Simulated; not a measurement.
# Sc4Si8Rh4, RPBE: a self-consistent calculation at fixed positions

Program: an electronic-structure code (development build), plane waves with its own PAW datasets. The cell is strained, with displaced atoms. It was generated, and needn't be a real material.

## Input

Lengths are in Å, energies in eV and positions fractional. Keys for the starting density, mixing and convergence are left out.

```yaml
crystal:
  lattice:
    - [6.414764, -0.155941, -0.005681]
    - [-0.099755, 4.188681, 0.097086]
    - [-0.008592, 0.229557, 9.521215]
  atoms:
    - { symbol: Sc, position: [0.190802, 0.250225, 0.314666] }
    - { symbol: Sc, position: [0.227664, 0.752246, 0.83047] }
    - { symbol: Sc, position: [0.71044, 0.277017, 0.1884] }
    - { symbol: Sc, position: [0.773216, 0.761265, 0.663794] }
    - { symbol: Si, position: [0.179902, 0.24382, 0.058695] }
    - { symbol: Si, position: [0.325687, 0.786078, 0.505232] }
    - { symbol: Si, position: [0.767047, 0.284024, 0.461987] }
    - { symbol: Si, position: [0.697848, 0.733694, 0.954653] }
    - { symbol: Rh, position: [0.593449, 0.209771, 0.884456] }
    - { symbol: Rh, position: [0.98438, 0.718347, 0.382788] }
    - { symbol: Rh, position: [0.039387, 0.265739, 0.589937] }
    - { symbol: Rh, position: [0.431917, 0.716905, 0.109273] }
    - { symbol: Si, position: [0.984575, 0.289653, 0.831336] }
    - { symbol: Si, position: [0.530116, 0.751188, 0.348747] }
    - { symbol: Si, position: [0.465731, 0.208368, 0.658723] }
    - { symbol: Si, position: [0.081294, 0.80888, 0.193047] }
kpoints:
  mp_grid: { grid: [3, 4, 2], shift: [0.5, 0.0, 0.0] }
magnetization:
  spin_polarized: false
scf:
  occupations: { method: fermi_dirac, width: 0.0287 }
  lower_state_search: "off"
hamiltonian:
  pseudopotentials: { kind: paw }
  xc: rpbe
basis:
  ecutwfc: 420
```

## Result

- Free energy: -39318.5795 eV per cell, -2457.4112 eV per atom (its zero depends on the PAW datasets)
- Energy extrapolated to zero smearing: -39318.5772 eV per cell
- Valence electrons: 144
- k-points at the start of the run: 14
- Spin: not polarised

Electrons near each atom are the smooth valence density's integral over a sphere (radii in Å: Sc 1.40, Si 1.40, Rh 1.40). The spheres may overlap, only waves up to 11 Å⁻¹ are summed, and the values aren't ionic charges.

| Atom | Electrons |
|---|---|
| Sc 1 | 10.15 |
| Sc 2 | 9.60 |
| Sc 3 | 9.59 |
| Sc 4 | 9.63 |
| Si 5 | 3.58 |
| Si 6 | 3.75 |
| Si 7 | 3.98 |
| Si 8 | 3.86 |
| Rh 9 | 16.62 |
| Rh 10 | 17.01 |
| Rh 11 | 16.66 |
| Rh 12 | 16.62 |
| Si 13 | 3.63 |
| Si 14 | 3.79 |
| Si 15 | 3.49 |
| Si 16 | 4.81 |

Long-wave Fourier components of the smooth valence density, as its integral over the cell times exp(-iG·r), in electrons:

| h k l | d, Å | Re | Im |
|---|---|---|---|
| 0 0 1 | 9.513 | -2.83 | -4.04 |
| 1 0 0 | 6.409 | 6.22 | -0.59 |
| 1 0 -1 | 5.316 | -30.5 | 1.94 |
| 1 0 1 | 5.315 | -45.2 | -0.53 |
| 0 0 2 | 4.757 | -5.33 | 2.62 |
| 0 1 0 | 4.181 | -3.34 | -0.03 |
| 0 1 1 | 3.896 | 11.0 | 7.50 |
| 1 0 -2 | 3.820 | -2.91 | -5.64 |
| 1 0 2 | 3.820 | 2.50 | 4.80 |
| 0 1 -1 | 3.763 | -6.48 | -4.38 |
| 1 -1 0 | 3.582 | -11.8 | 2.89 |
| 1 1 0 | 3.428 | 3.81 | -1.23 |
| 1 -1 -1 | 3.398 | -15.2 | 3.31 |
| 1 -1 1 | 3.308 | -16.4 | -2.80 |

This state isn't known to be the ground state.
